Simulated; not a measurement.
# Ni4F12, r2SCAN: a self-consistent calculation at fixed positions

Program: an electronic-structure code (development build), plane waves with its own PAW datasets. The cell is a known structure type with other elements put in, at an estimated volume. It was generated, and needn't be a real material.

## Input

Lengths are in Å, energies in eV and positions fractional. Keys for the starting density, mixing and convergence are left out.

```yaml
crystal:
  lattice:
    - [0.0, 0.0, 5.738512]
    - [4.438268, -4.438268, 2.869256]
    - [4.438268, 4.438268, -2.869256]
  atoms:
    - { symbol: Ni, position: [0.875, 0.75, 0.25] }
    - { symbol: Ni, position: [0.375, 0.25, 0.25] }
    - { symbol: Ni, position: [0.375, 0.25, 0.75] }
    - { symbol: Ni, position: [0.375, 0.75, 0.75] }
    - { symbol: F, position: [0.375, 0.75, 0.25] }
    - { symbol: F, position: [0.875, 0.25, 0.25] }
    - { symbol: F, position: [0.875, 0.25, 0.75] }
    - { symbol: F, position: [0.875, 0.75, 0.75] }
    - { symbol: F, position: [0.423, 0.904, 0.25] }
    - { symbol: F, position: [0.077, 0.25, 0.404] }
    - { symbol: F, position: [0.077, 0.096, 0.75] }
    - { symbol: F, position: [0.923, 0.75, 0.596] }
    - { symbol: F, position: [0.327, 0.596, 0.25] }
    - { symbol: F, position: [0.673, 0.25, 0.096] }
    - { symbol: F, position: [0.673, 0.404, 0.75] }
    - { symbol: F, position: [0.827, 0.75, 0.904] }
kpoints:
  mp_grid: { grid: [4, 3, 3], shift: [0.0, 0.0, 0.0] }
magnetization:
  spin_polarized: false
scf:
  occupations: { method: cold, width: 0.1077 }
  lower_state_search: "off"
hamiltonian:
  pseudopotentials: { kind: paw }
  xc: r2scan
basis:
  ecutwfc: 500
```

## Result

- Free energy: -33017.8604 eV per cell, -2063.6163 eV per atom (its zero depends on the PAW datasets)
- Energy extrapolated to zero smearing: -33017.8763 eV per cell
- Valence electrons: 156
- k-points at the start of the run: 19
- Spin: not polarised

Electrons near each atom are the smooth valence density's integral over a sphere (radii in Å: Ni 1.38, F 0.96). The spheres may overlap, only waves up to 11 Å⁻¹ are summed, and the values aren't ionic charges.

| Atom | Electrons |
|---|---|
| Ni 1 | 16.88 |
| Ni 2 | 16.88 |
| Ni 3 | 16.88 |
| Ni 4 | 16.88 |
| F 5 | 8.11 |
| F 6 | 8.11 |
| F 7 | 8.11 |
| F 8 | 8.11 |
| F 9 | 7.32 |
| F 10 | 7.32 |
| F 11 | 7.32 |
| F 12 | 7.32 |
| F 13 | 7.32 |
| F 14 | 7.32 |
| F 15 | 7.32 |
| F 16 | 7.32 |

Long-wave Fourier components of the smooth valence density, as its integral over the cell times exp(-iG·r), in electrons:

| h k l | d, Å | Re | Im |
|---|---|---|---|
| 1 0 0 | 4.819 | -8.45 | -8.45 |
| 1 0 -1 | 4.819 | -8.44 | 8.44 |
| 1 1 0 | 4.819 | -8.45 | 8.45 |
| 1 1 -1 | 4.819 | -8.44 | -8.44 |
| 0 1 1 | 4.438 | -0.05 | 0.00 |
| 0 1 -1 | 4.438 | -0.05 | 0.00 |
| 1 0 1 | 3.265 | -8.74 | 8.74 |
| 1 0 -2 | 3.265 | 16.2 | 16.2 |
| 1 1 1 | 3.265 | 16.2 | 16.2 |
| 1 1 -2 | 3.265 | -8.73 | 8.73 |
| 1 2 0 | 3.265 | -8.74 | -8.74 |
| 1 2 -1 | 3.265 | 16.2 | -16.2 |
| 1 -1 0 | 3.265 | 16.2 | -16.2 |
| 1 -1 -1 | 3.265 | -8.74 | -8.74 |

This state isn't known to be the ground state.
